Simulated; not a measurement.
# Gd2Se2, r2SCAN: a self-consistent calculation at fixed positions

Program: an electronic-structure code (development build), plane waves with its own PAW datasets. The cell is a slab in vacuum. It was generated, and needn't be a real material.

## Input

Lengths are in Å, energies in eV and positions fractional. Keys for the starting density, mixing and convergence are left out.

```yaml
crystal:
  lattice:
    - [4.234432, 0.0, 0.0]
    - [-1.983135, 3.498616, 0.0]
    - [0.0, 0.0, 15.611292]
  atoms:
    - { symbol: Gd, position: [0.291492, 0.746338, 0.149146] }
    - { symbol: Gd, position: [0.560464, 0.387967, 0.369157] }
    - { symbol: Se, position: [0.558805, 0.392635, 0.055764] }
    - { symbol: Se, position: [0.993578, 0.154253, 0.26764] }
kpoints:
  mp_grid: { grid: [5, 5, 1], shift: [0.5, 0.5, 0.0] }
magnetization:
  spin_polarized: false
scf:
  occupations: { method: gaussian, width: 0.0131 }
  lower_state_search: standard
hamiltonian:
  pseudopotentials: { kind: paw }
  xc: r2scan
basis:
  ecutwfc: 500
```

## Result

- Free energy: -29638.5971 eV per cell, -7409.6493 eV per atom (its zero depends on the PAW datasets)
- Energy extrapolated to zero smearing: -29638.5971 eV per cell
- Valence electrons: 68
- k-points at the start of the run: 13
- Spin: not polarised

Electrons near each atom are the smooth valence density's integral over a sphere (radii in Å: Gd 1.40, Se 1.40). The spheres may overlap, only waves up to 11 Å⁻¹ are summed, and the values aren't ionic charges.

| Atom | Electrons |
|---|---|
| Gd 1 | 15.90 |
| Gd 2 | 15.88 |
| Se 3 | 15.12 |
| Se 4 | 15.26 |

Long-wave Fourier components of the smooth valence density, as its integral over the cell times exp(-iG·r), in electrons:

| h k l | d, Å | Re | Im |
|---|---|---|---|
| 0 0 1 | 15.611 | 11.6 | -48.0 |
| 0 0 2 | 7.806 | -9.21 | -5.71 |
| 0 0 3 | 5.204 | 9.21 | -12.7 |
| 0 0 4 | 3.903 | -9.63 | -12.6 |
| 1 0 0 | 3.684 | -13.7 | -2.36 |
| 1 0 1 | 3.585 | -10.4 | -3.25 |
| 1 0 -1 | 3.585 | -2.16 | -8.37 |
| 1 -1 0 | 3.561 | 6.68 | -7.40 |
| 0 1 0 | 3.499 | -11.9 | -13.3 |
| 1 -1 1 | 3.472 | -3.96 | -5.19 |
| 1 -1 -1 | 3.472 | -6.96 | 1.54 |
| 0 1 1 | 3.414 | -12.0 | 9.40 |
| 0 1 -1 | 3.414 | 4.91 | 2.81 |
| 1 0 2 | 3.331 | -30.1 | 7.68 |

This state isn't known to be the ground state.
